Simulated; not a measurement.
# NaScSe2, LDA: a self-consistent calculation at fixed positions

Program: an electronic-structure code (development build), plane waves with its own PAW datasets. The cell is strained, with displaced atoms. It was generated, and needn't be a real material.

## Input

Lengths are in Å, energies in eV and positions fractional. Keys for the starting density, mixing and convergence are left out.

```yaml
crystal:
  lattice:
    - [1.87921, 3.302328, -0.060576]
    - [-1.919086, 3.325351, -0.017163]
    - [-0.063171, -2.288274, 6.805019]
  atoms:
    - { symbol: Na, position: [0.002815, 0.016507, 0.963944] }
    - { symbol: Sc, position: [0.560081, 0.504884, 0.507733] }
    - { symbol: Se, position: [0.2107, 0.244645, 0.706916] }
    - { symbol: Se, position: [0.751355, 0.811419, 0.262556] }
kpoints:
  mp_grid: { grid: [6, 6, 3], shift: [0.0, 0.0, 0.5] }
magnetization:
  spin_polarized: false
scf:
  occupations: { method: fermi_dirac, width: 0.0866 }
  lower_state_search: "off"
hamiltonian:
  pseudopotentials: { kind: paw }
  xc: lda
basis:
  ecutwfc: 420
```

## Result

- Free energy: -14328.0321 eV per cell, -3582.0080 eV per atom (its zero depends on the PAW datasets)
- Energy extrapolated to zero smearing: -14328.0319 eV per cell
- Valence electrons: 52
- k-points at the start of the run: 56
- Spin: not polarised

Electrons near each atom are the smooth valence density's integral over a sphere (radii in Å: Na 1.40, Sc 1.40, Se 1.40). The spheres may overlap, only waves up to 11 Å⁻¹ are summed, and the values aren't ionic charges.

| Atom | Electrons |
|---|---|
| Na 1 | 8.36 |
| Sc 2 | 9.73 |
| Se 3 | 15.33 |
| Se 4 | 15.10 |

Long-wave Fourier components of the smooth valence density, as its integral over the cell times exp(-iG·r), in electrons:

| h k l | d, Å | Re | Im |
|---|---|---|---|
| 0 0 1 | 6.776 | -6.60 | 1.76 |
| 0 0 2 | 3.388 | -8.61 | -1.83 |
| 1 1 -1 | 3.282 | -3.58 | 0.64 |
| 0 1 0 | 3.274 | 4.84 | -1.39 |
| 1 0 0 | 3.219 | 3.58 | 2.68 |
| 1 0 -1 | 3.148 | -9.78 | -4.34 |
| 0 1 -1 | 3.142 | -8.77 | 4.00 |
| 1 1 0 | 3.128 | -8.48 | -2.23 |
| 1 1 -2 | 2.806 | 31.4 | -10.5 |
| 0 1 1 | 2.786 | 31.5 | -1.21 |
| 1 0 1 | 2.716 | 30.4 | 3.12 |
| 1 0 -2 | 2.592 | 4.58 | -1.54 |
| 0 1 -2 | 2.558 | 2.39 | -4.62 |
| 1 1 1 | 2.539 | 10.8 | 3.40 |

This state isn't known to be the ground state.
